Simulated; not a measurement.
# ReF6Rb2, PBE: a self-consistent calculation at fixed positions

Program: an electronic-structure code (development build), plane waves with its own PAW datasets. The cell is disordered. It was generated, and needn't be a real material.

## Input

Lengths are in Å, energies in eV and positions fractional. Keys for the starting density, mixing and convergence are left out.

```yaml
crystal:
  lattice:
    - [5.365081, -0.149699, 0.388794]
    - [-0.287742, 5.417593, -0.082089]
    - [-0.156132, -0.881652, 5.642189]
  atoms:
    - { symbol: Re, position: [0.269565, 0.54401, 0.176816] }
    - { symbol: F, position: [0.425322, 0.155909, 0.015253] }
    - { symbol: F, position: [0.309731, 0.994725, 0.715064] }
    - { symbol: F, position: [0.073153, 0.391434, 0.818096] }
    - { symbol: F, position: [0.671604, 0.421578, 0.111167] }
    - { symbol: F, position: [0.869939, 0.601065, 0.302985] }
    - { symbol: F, position: [0.234932, 0.040261, 0.432472] }
    - { symbol: Rb, position: [0.568605, 0.440503, 0.6479] }
    - { symbol: Rb, position: [0.917506, 0.989867, 0.048347] }
kpoints:
  mp_grid: { grid: [4, 4, 3], shift: [0.0, 0.5, 0.5] }
magnetization:
  spin_polarized: false
scf:
  occupations: { method: fermi_dirac }
  lower_state_search: "off"
hamiltonian:
  pseudopotentials: { kind: paw }
  xc: pbe
basis:
  ecutwfc: 420
```

## Result

- Free energy: -22242.2050 eV per cell, -2471.3561 eV per atom (its zero depends on the PAW datasets)
- Energy extrapolated to zero smearing: -22242.0351 eV per cell
- Valence electrons: 75
- k-points at the start of the run: 24
- Spin: not polarised

Electrons near each atom are the smooth valence density's integral over a sphere (radii in Å: Re 1.40, F 0.96, Rb 1.40). The spheres may overlap, only waves up to 11 Å⁻¹ are summed, and the values aren't ionic charges.

| Atom | Electrons |
|---|---|
| Re 1 | 12.92 |
| F 2 | 6.59 |
| F 3 | 6.54 |
| F 4 | 6.60 |
| F 5 | 6.65 |
| F 6 | 6.65 |
| F 7 | 6.55 |
| Rb 8 | 7.49 |
| Rb 9 | 7.49 |

Long-wave Fourier components of the smooth valence density, as its integral over the cell times exp(-iG·r), in electrons:

| h k l | d, Å | Re | Im |
|---|---|---|---|
| 0 0 1 | 5.628 | 12.6 | -8.75 |
| 1 0 0 | 5.360 | -1.96 | -13.8 |
| 0 1 0 | 5.334 | -10.6 | -9.01 |
| 0 1 -1 | 4.235 | -11.9 | -15.8 |
| 1 0 1 | 3.952 | 3.04 | -1.06 |
| 1 -1 0 | 3.931 | 2.88 | -15.4 |
| 1 0 -1 | 3.815 | -2.77 | 5.48 |
| 1 1 0 | 3.647 | -1.70 | -2.76 |
| 0 1 1 | 3.588 | 3.62 | 3.73 |
| 1 -1 1 | 3.471 | -1.27 | 6.45 |
| 1 1 -1 | 3.192 | -7.41 | 16.5 |
| 1 -1 -1 | 3.021 | -0.74 | 9.37 |
| 1 1 1 | 2.944 | 10.6 | 7.54 |
| 0 0 2 | 2.814 | -5.38 | -9.08 |

This state isn't known to be the ground state.
